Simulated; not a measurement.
# Rb3Cl6Sc, PBE: a self-consistent calculation at fixed positions

Program: an electronic-structure code (development build), plane waves with its own PAW datasets. The cell is strained, with displaced atoms. It was generated, and needn't be a real material.

## Input

Lengths are in Å, energies in eV and positions fractional. Keys for the starting density, mixing and convergence are left out.

```yaml
crystal:
  lattice:
    - [-0.018043, 5.213473, 5.089034]
    - [5.158494, -0.105338, 5.17633]
    - [5.05093, 5.193204, 0.002226]
  atoms:
    - { symbol: Rb, position: [0.233578, 0.242614, 0.2567] }
    - { symbol: Rb, position: [0.752125, 0.754428, 0.750597] }
    - { symbol: Rb, position: [0.485594, 0.523926, 0.483758] }
    - { symbol: Cl, position: [0.23477, 0.752724, 0.777872] }
    - { symbol: Cl, position: [0.759841, 0.279775, 0.770757] }
    - { symbol: Cl, position: [0.769359, 0.221223, 0.221932] }
    - { symbol: Cl, position: [0.23935, 0.775652, 0.21951] }
    - { symbol: Cl, position: [0.759174, 0.774028, 0.234517] }
    - { symbol: Cl, position: [0.232165, 0.231336, 0.776871] }
    - { symbol: Sc, position: [0.991103, 0.987736, 0.01099] }
kpoints:
  mp_grid: { grid: [3, 3, 3], shift: [0.0, 0.0, 0.0] }
magnetization:
  spin_polarized: false
scf:
  occupations: { method: fermi_dirac }
  lower_state_search: "off"
hamiltonian:
  pseudopotentials: { kind: paw }
  xc: pbe
basis:
  ecutwfc: 420
```

## Result

- Free energy: -18433.4312 eV per cell, -1843.3431 eV per atom (its zero depends on the PAW datasets)
- Energy extrapolated to zero smearing: -18433.4312 eV per cell
- Valence electrons: 80
- k-points at the start of the run: 14
- Spin: not polarised

Electrons near each atom are the smooth valence density's integral over a sphere (radii in Å: Rb 1.40, Cl 1.28, Sc 1.40). The spheres may overlap, only waves up to 11 Å⁻¹ are summed, and the values aren't ionic charges.

| Atom | Electrons |
|---|---|
| Rb 1 | 7.43 |
| Rb 2 | 7.43 |
| Rb 3 | 7.67 |
| Cl 4 | 6.31 |
| Cl 5 | 6.26 |
| Cl 6 | 6.33 |
| Cl 7 | 6.31 |
| Cl 8 | 6.34 |
| Cl 9 | 6.28 |
| Sc 10 | 9.95 |

Long-wave Fourier components of the smooth valence density, as its integral over the cell times exp(-iG·r), in electrons:

| h k l | d, Å | Re | Im |
|---|---|---|---|
| 0 1 0 | 6.080 | 5.21 | 1.78 |
| 1 0 0 | 5.945 | 5.90 | -0.12 |
| 1 1 1 | 5.920 | 6.71 | -0.08 |
| 0 0 1 | 5.913 | 7.33 | -1.25 |
| 1 0 1 | 5.254 | 13.7 | 0.24 |
| 1 1 0 | 5.130 | 13.5 | -1.22 |
| 0 1 1 | 5.112 | 13.6 | -3.16 |
| 1 -1 0 | 3.709 | 14.1 | 1.11 |
| 0 1 -1 | 3.701 | 14.2 | 2.51 |
| 1 2 1 | 3.653 | 13.5 | -2.76 |
| 2 1 1 | 3.642 | 14.1 | 4.01 |
| 1 1 2 | 3.621 | 14.9 | 0.56 |
| 1 0 -1 | 3.591 | 14.0 | 0.86 |
| 1 -1 1 | 3.194 | 2.40 | -2.51 |

This state isn't known to be the ground state.
